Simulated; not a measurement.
# C2N2Br2H10, PBE: a self-consistent calculation at fixed positions

Program: an electronic-structure code (development build), plane waves with its own PAW datasets. The cell is a slab in vacuum. It was generated, and needn't be a real material.

## Input

Lengths are in Å, energies in eV and positions fractional. Keys for the starting density, mixing and convergence are left out.

```yaml
crystal:
  lattice:
    - [6.897426, 0.0, 0.0]
    - [-0.573959, -7.913554, 0.0]
    - [0.0, 0.0, 12.440232]
  atoms:
    - { symbol: C, position: [0.016323, 0.822678, 0.198989] }
    - { symbol: C, position: [0.410142, 0.039225, 0.032042] }
    - { symbol: "N", position: [0.966522, 0.646222, 0.173724] }
    - { symbol: "N", position: [0.466333, 0.218449, 0.057591] }
    - { symbol: Br, position: [0.963149, 0.262737, 0.072774] }
    - { symbol: Br, position: [0.464146, 0.601408, 0.161928] }
    - { symbol: H, position: [0.160197, 0.835112, 0.219404] }
    - { symbol: H, position: [0.431382, 0.978457, 0.09747] }
    - { symbol: H, position: [0.27122, 0.030228, 0.011297] }
    - { symbol: H, position: [0.995834, 0.883579, 0.136076] }
    - { symbol: H, position: [0.04773, 0.603188, 0.117615] }
    - { symbol: H, position: [0.377825, 0.259099, 0.120994] }
    - { symbol: H, position: [0.975913, 0.572502, 0.245106] }
    - { symbol: H, position: [0.61708, 0.247513, 0.075306] }
    - { symbol: H, position: [0.920887, 0.1396, 0.242174] }
    - { symbol: H, position: [0.813652, 0.619119, 0.153665] }
kpoints:
  mp_grid: { grid: [3, 3, 1], shift: [0.0, 0.5, 0.0] }
magnetization:
  spin_polarized: false
scf:
  occupations: { method: fermi_dirac }
  lower_state_search: "off"
hamiltonian:
  pseudopotentials: { kind: paw }
  xc: pbe
basis:
  ecutwfc: 420
```

## Result

- Free energy: -6989.4699 eV per cell, -436.8419 eV per atom (its zero depends on the PAW datasets)
- Energy extrapolated to zero smearing: -6989.3605 eV per cell
- Valence electrons: 42
- k-points at the start of the run: 5
- Spin: not polarised

Electrons near each atom are the smooth valence density's integral over a sphere (radii in Å: C 1.06, N 1.02, Br 1.40, H 0.66). The spheres may overlap, only waves up to 11 Å⁻¹ are summed, and the values aren't ionic charges.

| Atom | Electrons |
|---|---|
| C 1 | 4.60 |
| C 2 | 4.47 |
| N 3 | 5.64 |
| N 4 | 5.27 |
| Br 5 | 5.91 |
| Br 6 | 5.99 |
| H 7 | 0.96 |
| H 8 | 1.04 |
| H 9 | 1.02 |
| H 10 | 1.11 |
| H 11 | 1.03 |
| H 12 | 0.84 |
| H 13 | 0.86 |
| H 14 | 0.86 |
| H 15 | 0.40 |
| H 16 | 0.82 |

Long-wave Fourier components of the smooth valence density, as its integral over the cell times exp(-iG·r), in electrons:

| h k l | d, Å | Re | Im |
|---|---|---|---|
| 0 0 1 | 12.440 | 26.8 | -25.8 |
| 0 1 0 | 7.914 | -0.90 | -0.54 |
| 1 0 0 | 6.879 | 2.15 | -3.19 |
| 0 1 1 | 6.677 | 7.45 | -2.25 |
| 0 1 -1 | 6.677 | -4.15 | -9.96 |
| 0 0 2 | 6.220 | 0.99 | -25.3 |
| 1 0 1 | 6.020 | -3.08 | -7.75 |
| 1 0 -1 | 6.020 | -1.39 | 2.11 |
| 1 -1 0 | 5.388 | -2.15 | -8.67 |
| 1 1 0 | 5.015 | -1.16 | 2.18 |
| 1 -1 1 | 4.944 | -7.96 | -5.96 |
| 1 -1 -1 | 4.944 | 2.19 | -5.09 |
| 0 1 2 | 4.890 | 6.80 | -10.9 |
| 0 1 -2 | 4.890 | 5.75 | -16.9 |

This state isn't known to be the ground state.
